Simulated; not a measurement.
# Pb4Te4Au6, r2SCAN: a self-consistent calculation at fixed positions

Program: an electronic-structure code (development build), plane waves with its own PAW datasets. The cell is a known structure type with other elements put in, then strained and with its atoms displaced. It was generated, and needn't be a real material.

## Input

Lengths are in Å, energies in eV and positions fractional. Keys for the starting density, mixing and convergence are left out.

```yaml
crystal:
  lattice:
    - [8.888537, -0.304348, -0.063675]
    - [-0.210169, 6.135761, -0.08784]
    - [-0.046779, -0.09345, 6.465105]
  atoms:
    - { symbol: Pb, position: [0.251558, 0.749068, 0.808337] }
    - { symbol: Pb, position: [0.754368, 0.249942, 0.190794] }
    - { symbol: Pb, position: [0.253695, 0.245771, 0.25954] }
    - { symbol: Pb, position: [0.752242, 0.744711, 0.737845] }
    - { symbol: Te, position: [0.957846, 0.251552, 0.669611] }
    - { symbol: Te, position: [0.546553, 0.239282, 0.659283] }
    - { symbol: Te, position: [0.458732, 0.752608, 0.336599] }
    - { symbol: Te, position: [0.040338, 0.745044, 0.329878] }
    - { symbol: Au, position: [0.251451, 0.245715, 0.785715] }
    - { symbol: Au, position: [0.753248, 0.750277, 0.213849] }
    - { symbol: Au, position: [0.001229, 0.002933, 0.001799] }
    - { symbol: Au, position: [0.500069, 0.513555, 0.998908] }
    - { symbol: Au, position: [0.50351, 0.990989, 0.996508] }
    - { symbol: Au, position: [0.000181, 0.502767, 0.00302] }
kpoints:
  mp_grid: { grid: [2, 3, 3], shift: [0.5, 0.0, 0.0] }
magnetization:
  spin_polarized: false
scf:
  occupations: { method: fermi_dirac }
  lower_state_search: "off"
hamiltonian:
  pseudopotentials: { kind: paw }
  xc: r2scan
basis:
  ecutwfc: 500
```

## Result

- Free energy: -154643.7194 eV per cell, -11045.9800 eV per atom (its zero depends on the PAW datasets)
- Energy extrapolated to zero smearing: -154643.6129 eV per cell
- Valence electrons: 234
- k-points at the start of the run: 9
- Spin: not polarised

Electrons near each atom are the smooth valence density's integral over a sphere (radii in Å: Pb 1.40, Te 1.40, Au 1.40). The spheres may overlap, only waves up to 11 Å⁻¹ are summed, and the values aren't ionic charges.

| Atom | Electrons |
|---|---|
| Pb 1 | 12.00 |
| Pb 2 | 11.99 |
| Pb 3 | 11.88 |
| Pb 4 | 11.89 |
| Te 5 | 14.15 |
| Te 6 | 14.09 |
| Te 7 | 14.13 |
| Te 8 | 14.19 |
| Au 9 | 17.89 |
| Au 10 | 17.92 |
| Au 11 | 17.94 |
| Au 12 | 17.94 |
| Au 13 | 17.95 |
| Au 14 | 18.02 |

Long-wave Fourier components of the smooth valence density, as its integral over the cell times exp(-iG·r), in electrons:

| h k l | d, Å | Re | Im |
|---|---|---|---|
| 1 0 0 | 8.872 | 0.43 | 0.87 |
| 0 0 1 | 6.463 | 54.2 | -0.20 |
| 0 1 0 | 6.123 | 0.96 | 2.37 |
| 1 0 -1 | 5.264 | -16.8 | 0.92 |
| 1 -1 0 | 5.210 | 16.6 | 1.44 |
| 1 0 1 | 5.185 | 19.2 | -1.41 |
| 1 1 0 | 4.885 | -19.4 | -2.34 |
| 0 1 -1 | 4.512 | -32.5 | 1.45 |
| 2 0 0 | 4.436 | 31.4 | 1.00 |
| 0 1 1 | 4.381 | 31.8 | 3.01 |
| 1 -1 1 | 4.088 | 4.66 | 1.59 |
| 1 -1 -1 | 4.025 | 5.73 | 3.10 |
| 1 1 -1 | 3.959 | -4.81 | -2.21 |
| 1 1 1 | 3.838 | -2.62 | -2.11 |

This state isn't known to be the ground state.
